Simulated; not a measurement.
# Ce2SiOs2, a composed functional: a self-consistent calculation at fixed positions

Program: an electronic-structure code (development build), plane waves with its own PAW datasets. The cell is a crystal's, with a point defect. It was generated, and needn't be a real material.

## Input

Lengths are in Å, energies in eV and positions fractional. Keys for the starting density, mixing and convergence are left out.

```yaml
crystal:
  lattice:
    - [4.242194, -0.000161, -0.000172]
    - [-0.000161, 4.239886, 0.000901]
    - [-0.000288, 0.001505, 7.079005]
  atoms:
    - { symbol: Ce, position: [0.287123, 0.288447, 0.670963] }
    - { symbol: Ce, position: [0.783919, 0.707052, 0.329372] }
    - { symbol: Si, position: [0.661583, 0.7881, 0.845528] }
    - { symbol: Os, position: [0.707532, 0.206199, 0.023306] }
    - { symbol: Os, position: [0.282345, 0.731661, 0.044991] }
kpoints:
  mp_grid: { grid: [4, 4, 3], shift: [0.0, 0.0, 0.0] }
magnetization:
  spin_polarized: false
scf:
  occupations: { method: fermi_dirac }
  lower_state_search: "off"
hamiltonian:
  pseudopotentials: { kind: paw }
  xc: { exchange: slater, correlation: lda }
basis:
  ecutwfc: 420
```

## Result

- Free energy: -35637.9023 eV per cell, -7127.5805 eV per atom (its zero depends on the PAW datasets)
- Energy extrapolated to zero smearing: -35637.6607 eV per cell
- Valence electrons: 60
- k-points at the start of the run: 26
- Spin: not polarised

Electrons near each atom are the smooth valence density's integral over a sphere (radii in Å: Ce 1.40, Si 1.40, Os 1.40). The spheres may overlap, only waves up to 11 Å⁻¹ are summed, and the values aren't ionic charges.

| Atom | Electrons |
|---|---|
| Ce 1 | 9.33 |
| Ce 2 | 9.39 |
| Si 3 | 4.19 |
| Os 4 | 14.87 |
| Os 5 | 14.90 |

Long-wave Fourier components of the smooth valence density, as its integral over the cell times exp(-iG·r), in electrons:

| h k l | d, Å | Re | Im |
|---|---|---|---|
| 0 0 1 | 7.079 | 20.5 | -3.46 |
| 1 0 0 | 4.242 | -6.95 | 1.67 |
| 0 1 0 | 4.240 | -1.20 | 2.41 |
| 1 0 -1 | 3.639 | -13.1 | 2.98 |
| 1 0 1 | 3.639 | 2.35 | -1.25 |
| 0 1 1 | 3.638 | 13.8 | 1.27 |
| 0 1 -1 | 3.637 | -6.99 | 0.51 |
| 0 0 2 | 3.539 | 11.8 | -7.21 |
| 1 -1 0 | 2.999 | -8.34 | 1.80 |
| 1 1 0 | 2.999 | 7.15 | 5.34 |
| 1 -1 -1 | 2.762 | -17.5 | -0.31 |
| 1 1 1 | 2.761 | 16.8 | -0.84 |
| 1 -1 1 | 2.761 | -20.3 | 8.00 |
| 1 1 -1 | 2.761 | 19.1 | 6.16 |

This state isn't known to be the ground state.
